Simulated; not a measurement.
# ZrSe4Ag2Cs2, a composed functional: a self-consistent calculation at fixed positions

Program: an electronic-structure code (development build), plane waves with its own PAW datasets. The cell is a known structure type with other elements put in, at an estimated volume. It was generated, and needn't be a real material.

## Input

Lengths are in Å, energies in eV and positions fractional. Keys for the starting density, mixing and convergence are left out.

```yaml
crystal:
  lattice:
    - [6.346527, 0.0, 0.0]
    - [3.173264, -7.39388, 0.0]
    - [0.0, 0.0, -6.356279]
  atoms:
    - { symbol: Zr, position: [0.0, 0.0, 0.0] }
    - { symbol: Se, position: [0.13618, 0.21242, 0.24098] }
    - { symbol: Se, position: [0.86382, 0.78758, 0.24098] }
    - { symbol: Se, position: [0.3486, 0.78758, 0.75902] }
    - { symbol: Se, position: [0.6514, 0.21242, 0.75902] }
    - { symbol: Ag, position: [0.0, 0.0, 0.5] }
    - { symbol: Ag, position: [0.5, 0.0, 0.0] }
    - { symbol: Cs, position: [0.5, 0.5, 0.2603] }
    - { symbol: Cs, position: [0.0, 0.5, 0.7397] }
kpoints:
  mp_grid: { grid: [2, 2, 2], shift: [0, 0, 0] }
magnetization:
  spin_polarized: false
scf:
  occupations: { method: fermi_dirac }
hamiltonian:
  pseudopotentials: { kind: paw }
  xc: { preset: r2scan0, exx: 0.19 }
basis:
  ecutwfc: 500
```

## Result

The hybrid ran on the mesh above. Its free energy and density were then corrected to a 3×3×3 mesh, by adding the change that an r2SCAN run showed between the two meshes.

- Free energy: -52694.6663 eV per cell, -5854.9629 eV per atom (its zero depends on the PAW datasets)
- Valence electrons: 132
- k-points at the start of the run: 6
- Spin: not polarised

Electrons near each atom are the smooth valence density's integral over a sphere (radii in Å: Zr 1.40, Se 1.40, Ag 1.40, Cs 1.40). The spheres may overlap, only waves up to 11 Å⁻¹ are summed, and the values aren't ionic charges.

| Atom | Electrons |
|---|---|
| Zr 1 | 9.82 |
| Se 2 | 15.03 |
| Se 3 | 15.03 |
| Se 4 | 15.03 |
| Se 5 | 15.03 |
| Ag 6 | 18.01 |
| Ag 7 | 18.02 |
| Cs 8 | 6.67 |
| Cs 9 | 6.67 |

Long-wave Fourier components of the smooth valence density, as its integral over the cell times exp(-iG·r), in electrons:

| h k l | d, Å | Re | Im |
|---|---|---|---|
| 0 1 0 | 7.394 | 45.1 | 0.00 |
| 0 0 1 | 6.356 | 12.2 | 0.00 |
| 1 1 0 | 5.832 | 11.6 | 0.00 |
| 1 0 0 | 5.832 | 11.6 | 0.00 |
| 0 1 1 | 4.820 | 9.92 | 0.00 |
| 0 1 -1 | 4.820 | 9.92 | 0.00 |
| 1 0 1 | 4.297 | -22.5 | -22.5 |
| 1 0 -1 | 4.297 | -22.5 | 22.5 |
| 1 1 1 | 4.297 | -22.5 | 22.5 |
| 1 1 -1 | 4.297 | -22.5 | -22.5 |
| 1 2 0 | 3.893 | 6.23 | 0.00 |
| 1 -1 0 | 3.893 | 6.23 | 0.00 |
| 0 2 0 | 3.697 | 0.44 | 0.00 |
| 1 2 1 | 3.320 | -20.7 | 49.3 |

This state isn't known to be the ground state.
